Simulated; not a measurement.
# CoCr, PBE: a self-consistent calculation at fixed positions

Program: an electronic-structure code (development build), plane waves with its own PAW datasets. The cell is a known structure type with other elements put in, at an estimated volume, with no exact symmetry. It was generated, and needn't be a real material.

## Input

Lengths are in Å, energies in eV and positions fractional. Keys for the starting density, mixing and convergence are left out.

```yaml
crystal:
  lattice:
    - [2.92008106, -0.02510125, 0.08225475]
    - [0.01405472, 2.94437258, 0.03943269]
    - [0.04199523, -0.07800099, 2.82581839]
  atoms:
    - { symbol: Co, position: [0.009635645, 0.975160845, 0.979154372], spin: 1.9, spin_axis: [0.0, 0.0, 1.0] }
    - { symbol: Cr, position: [0.507981006, 0.54775994, 0.499884897], spin: 1.9, spin_axis: [0.86603, 0.0, 0.5] }
kpoints:
  mp_grid: { grid: [6, 6, 6], shift: [0.5, 0.5, 0.0] }
magnetization:
  noncollinear: true
  spin_orbit: false
scf:
  occupations: { method: cold, width: 0.2361 }
hamiltonian:
  pseudopotentials: { kind: paw }
  xc: pbe
basis:
  ecutwfc: 420
```

## Result

The moments were held by a constraint that the input above leaves out: spin_locking {"lock_directions": true}.

- Free energy: -8503.3083 eV per cell, -4251.6542 eV per atom (its zero depends on the PAW datasets)
- Energy extrapolated to zero smearing: -8503.3095 eV per cell
- Valence electrons: 31
- k-points at the start of the run: 108
- Spin: spinor wavefunctions
- Total spin moment of the cell: about (1.6, 0.0, 2.2) μB

Electrons near each atom are the smooth valence density's integral over a sphere (radii in Å: Co 1.39, Cr 1.40). The spheres may overlap, only waves up to 11 Å⁻¹ are summed, and the values aren't ionic charges. The spin moments are the program's own, under a smooth weight round each atom that overlaps its neighbours', so an atom can show some of a neighbour's spin and they needn't add up to the total.

| Atom | Electrons | Spin moment (x, y, z), μB |
|---|---|---|
| Co 1 | 16.96 | 0.08, 0.00, 1.27 |
| Cr 2 | 13.65 | 1.44, 0.00, 0.85 |

Long-wave Fourier components of the smooth valence density, as its integral over the cell times exp(-iG·r), in electrons:

| h k l | d, Å | Re | Im |
|---|---|---|---|
| 0 1 0 | 2.944 | 3.48 | 4.71 |
| 1 0 0 | 2.919 | 3.20 | -0.29 |
| 0 0 1 | 2.824 | 3.09 | 1.60 |
| 1 -1 0 | 2.076 | 16.2 | -0.43 |
| 1 0 1 | 2.075 | 16.6 | 0.35 |
| 1 1 0 | 2.070 | 16.1 | -1.39 |
| 0 1 -1 | 2.053 | 16.2 | -1.75 |
| 0 1 1 | 2.024 | 15.5 | 0.77 |
| 1 0 -1 | 1.987 | 15.8 | -2.13 |
| 1 -1 1 | 1.706 | 2.89 | -2.05 |
| 1 1 1 | 1.686 | 2.85 | 3.64 |
| 1 1 -1 | 1.653 | 3.01 | 1.49 |
| 1 -1 -1 | 1.641 | 2.39 | -3.92 |
| 0 2 0 | 1.472 | 10.1 | -0.33 |
